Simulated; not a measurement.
# Co4As4, a composed functional: a self-consistent calculation at fixed positions

Program: an electronic-structure code (development build), plane waves with its own PAW datasets. The cell is a known structure type with other elements put in, at an estimated volume. It was generated, and needn't be a real material.

## Input

Lengths are in Å, energies in eV and positions fractional. Keys for the starting density, mixing and convergence are left out.

```yaml
crystal:
  lattice:
    - [5.864266, 0.0, 0.0]
    - [0.0, 5.316487, 0.0]
    - [0.0, 0.0, 3.436445]
  atoms:
    - { symbol: Co, position: [0.2, 0.005, 0.25] }
    - { symbol: Co, position: [0.8, 0.995, 0.75] }
    - { symbol: Co, position: [0.7, 0.495, 0.75] }
    - { symbol: Co, position: [0.3, 0.505, 0.25] }
    - { symbol: As, position: [0.57, 0.19, 0.25] }
    - { symbol: As, position: [0.43, 0.81, 0.75] }
    - { symbol: As, position: [0.07, 0.31, 0.75] }
    - { symbol: As, position: [0.93, 0.69, 0.25] }
kpoints:
  mp_grid: { grid: [3, 4, 5], shift: [0.5, 0.0, 0.0] }
magnetization:
  spin_polarized: false
scf:
  occupations: { method: gaussian, width: 0.0271 }
  lower_state_search: "off"
hamiltonian:
  pseudopotentials: { kind: paw }
  xc: { exchange: rpbe, correlation: lyp }
basis:
  ecutwfc: 420
```

## Result

- Free energy: -39973.5184 eV per cell, -4996.6898 eV per atom (its zero depends on the PAW datasets)
- Energy extrapolated to zero smearing: -39973.5173 eV per cell
- Valence electrons: 128
- k-points at the start of the run: 18
- Spin: not polarised

Electrons near each atom are the smooth valence density's integral over a sphere (radii in Å: Co 1.39, As 1.40). The spheres may overlap, only waves up to 11 Å⁻¹ are summed, and the values aren't ionic charges.

| Atom | Electrons |
|---|---|
| Co 1 | 17.12 |
| Co 2 | 17.12 |
| Co 3 | 17.12 |
| Co 4 | 17.12 |
| As 5 | 14.43 |
| As 6 | 14.43 |
| As 7 | 14.43 |
| As 8 | 14.43 |

Long-wave Fourier components of the smooth valence density, as its integral over the cell times exp(-iG·r), in electrons:

| h k l | d, Å | Re | Im |
|---|---|---|---|
| 1 1 0 | 3.939 | 2.01 | 0.00 |
| 1 -1 0 | 3.939 | 2.01 | 0.00 |
| 1 0 1 | 2.965 | -30.9 | 0.00 |
| 1 0 -1 | 2.965 | 30.9 | 0.00 |
| 2 0 0 | 2.932 | -15.4 | 0.00 |
| 0 2 0 | 2.658 | 20.4 | 0.00 |
| 1 1 1 | 2.589 | 30.0 | 0.00 |
| 1 1 -1 | 2.589 | -30.0 | 0.00 |
| 1 -1 1 | 2.589 | -30.0 | 0.00 |
| 1 -1 -1 | 2.589 | 30.0 | 0.00 |
| 2 1 0 | 2.567 | -26.6 | 0.00 |
| 2 -1 0 | 2.567 | 26.6 | 0.00 |
| 1 2 0 | 2.421 | 7.41 | 0.00 |
| 1 -2 0 | 2.421 | -7.41 | 0.00 |

This state isn't known to be the ground state.
